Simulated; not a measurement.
# Zn2C2O6, PBE: a self-consistent calculation at fixed positions

Program: an electronic-structure code (development build), plane waves with its own PAW datasets. The cell is strained, with displaced atoms. It was generated, and needn't be a real material.

## Input

Lengths are in Å, energies in eV and positions fractional. Keys for the starting density, mixing and convergence are left out.

```yaml
crystal:
  lattice:
    - [4.741743, 0.019338, -0.026585]
    - [-2.354124, 4.069324, 0.039903]
    - [-2.393905, 1.38307, 5.060643]
  atoms:
    - { symbol: Zn, position: [0.006401, 0.994526, 0.980991] }
    - { symbol: Zn, position: [0.487936, 0.489338, 0.511026] }
    - { symbol: C, position: [0.248829, 0.75693, 0.741594] }
    - { symbol: C, position: [0.737594, 0.24451, 0.224421] }
    - { symbol: O, position: [0.551111, 0.730501, 0.765822] }
    - { symbol: O, position: [0.272508, 0.00248, 0.772856] }
    - { symbol: O, position: [0.988002, 0.466522, 0.740989] }
    - { symbol: O, position: [0.477433, 0.251022, 0.253491] }
    - { symbol: O, position: [0.760612, 0.951647, 0.259076] }
    - { symbol: O, position: [0.025197, 0.565723, 0.235173] }
kpoints:
  mp_grid: { grid: [5, 5, 4], shift: [0.5, 0.0, 0.0] }
magnetization:
  spin_polarized: false
scf:
  occupations: { method: fermi_dirac }
  lower_state_search: "off"
hamiltonian:
  pseudopotentials: { kind: paw }
  xc: pbe
basis:
  ecutwfc: 420
```

## Result

- Free energy: -10541.9870 eV per cell, -1054.1987 eV per atom (its zero depends on the PAW datasets)
- Energy extrapolated to zero smearing: -10541.9870 eV per cell
- Valence electrons: 68
- k-points at the start of the run: 51
- Spin: not polarised

Electrons near each atom are the smooth valence density's integral over a sphere (radii in Å: Zn 1.40, C 1.06, O 0.95). The spheres may overlap, only waves up to 11 Å⁻¹ are summed, and the values aren't ionic charges.

| Atom | Electrons |
|---|---|
| Zn 1 | 11.61 |
| Zn 2 | 11.26 |
| C 3 | 5.82 |
| C 4 | 5.01 |
| O 5 | 5.81 |
| O 6 | 6.13 |
| O 7 | 5.93 |
| O 8 | 5.88 |
| O 9 | 5.83 |
| O 10 | 5.78 |

Long-wave Fourier components of the smooth valence density, as the integral over the cell of the density times exp(-iG·r), in electrons:

| h k l | d, Å | Re | Im |
|---|---|---|---|
| 0 0 1 | 5.038 | 1.38 | 1.85 |
| 1 0 0 | 3.966 | -0.30 | -0.56 |
| 1 -1 -1 | 3.959 | 1.32 | -1.97 |
| 0 1 0 | 3.925 | -0.19 | 2.14 |
| 1 0 -1 | 3.618 | 6.72 | 0.01 |
| 0 1 1 | 3.609 | 8.41 | 0.93 |
| 1 -1 0 | 3.569 | 7.83 | -2.05 |
| 1 -1 -2 | 2.797 | 23.9 | -2.48 |
| 1 0 1 | 2.778 | 24.8 | -0.20 |
| 0 1 -1 | 2.754 | 24.1 | 1.25 |
| 0 0 2 | 2.519 | -11.3 | 1.39 |
| 0 1 2 | 2.444 | -0.86 | 3.26 |
| 1 0 -2 | 2.440 | -0.56 | -1.92 |
| 1 -1 1 | 2.411 | -1.55 | -0.59 |

This state isn't known to be the ground state.
